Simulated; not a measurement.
# N2P2I2, r2SCAN: a self-consistent calculation at fixed positions

Program: an electronic-structure code (development build), plane waves with its own PAW datasets. The cell is a known structure type with other elements put in, at an estimated volume. It was generated, and needn't be a real material.

## Input

Lengths are in Å, energies in eV and positions fractional. Keys for the starting density, mixing and convergence are left out.

```yaml
crystal:
  lattice:
    - [4.024215, 0.0, 0.0]
    - [0.0, 3.58922, 0.0]
    - [0.0, 0.0, 9.144086]
  atoms:
    - { symbol: "N", position: [0.0, 0.0, 0.97] }
    - { symbol: "N", position: [0.5, 0.5, 0.03] }
    - { symbol: P, position: [0.0, 0.5, 0.08] }
    - { symbol: P, position: [0.5, 0.0, 0.92] }
    - { symbol: I, position: [0.0, 0.0, 0.315] }
    - { symbol: I, position: [0.5, 0.5, 0.685] }
kpoints:
  mp_grid: { grid: [5, 5, 2], shift: [0.0, 0.5, 0.5] }
magnetization:
  spin_polarized: false
scf:
  occupations: { method: fermi_dirac }
  lower_state_search: "off"
hamiltonian:
  pseudopotentials: { kind: paw }
  xc: r2scan
total_charge: 1
basis:
  ecutwfc: 500
```

## Result

- Free energy: -17346.4694 eV per cell, -2891.0782 eV per atom (its zero depends on the PAW datasets)
- Energy extrapolated to zero smearing: -17346.4200 eV per cell
- Valence electrons: 53
- k-points at the start of the run: 9
- Spin: not polarised

Electrons near each atom are the smooth valence density's integral over a sphere (radii in Å: N 1.02, P 1.39, I 1.40). The spheres may overlap, only waves up to 11 Å⁻¹ are summed, and the values aren't ionic charges.

| Atom | Electrons |
|---|---|
| N 1 | 4.73 |
| N 2 | 4.73 |
| P 3 | 4.48 |
| P 4 | 4.48 |
| I 5 | 14.88 |
| I 6 | 14.88 |

Long-wave Fourier components of the smooth valence density, as its integral over the cell times exp(-iG·r), in electrons:

| h k l | d, Å | Re | Im |
|---|---|---|---|
| 0 0 1 | 9.144 | 4.38 | 0.00 |
| 0 0 2 | 4.572 | -7.30 | 0.00 |
| 1 0 1 | 3.683 | 0.00 | -22.1 |
| 1 0 -1 | 3.683 | 0.00 | 22.1 |
| 0 1 1 | 3.341 | 0.00 | -16.9 |
| 0 1 -1 | 3.341 | 0.00 | 16.9 |
| 0 0 3 | 3.048 | 24.9 | 0.00 |
| 1 0 2 | 3.021 | 0.00 | 14.3 |
| 1 0 -2 | 3.021 | 0.00 | -14.3 |
| 0 1 2 | 2.823 | 0.00 | 18.6 |
| 0 1 -2 | 2.823 | 0.00 | -18.6 |
| 1 1 0 | 2.679 | 21.8 | 0.00 |
| 1 -1 0 | 2.679 | 21.8 | 0.00 |
| 1 1 1 | 2.571 | -2.94 | 0.00 |

This state isn't known to be the ground state.
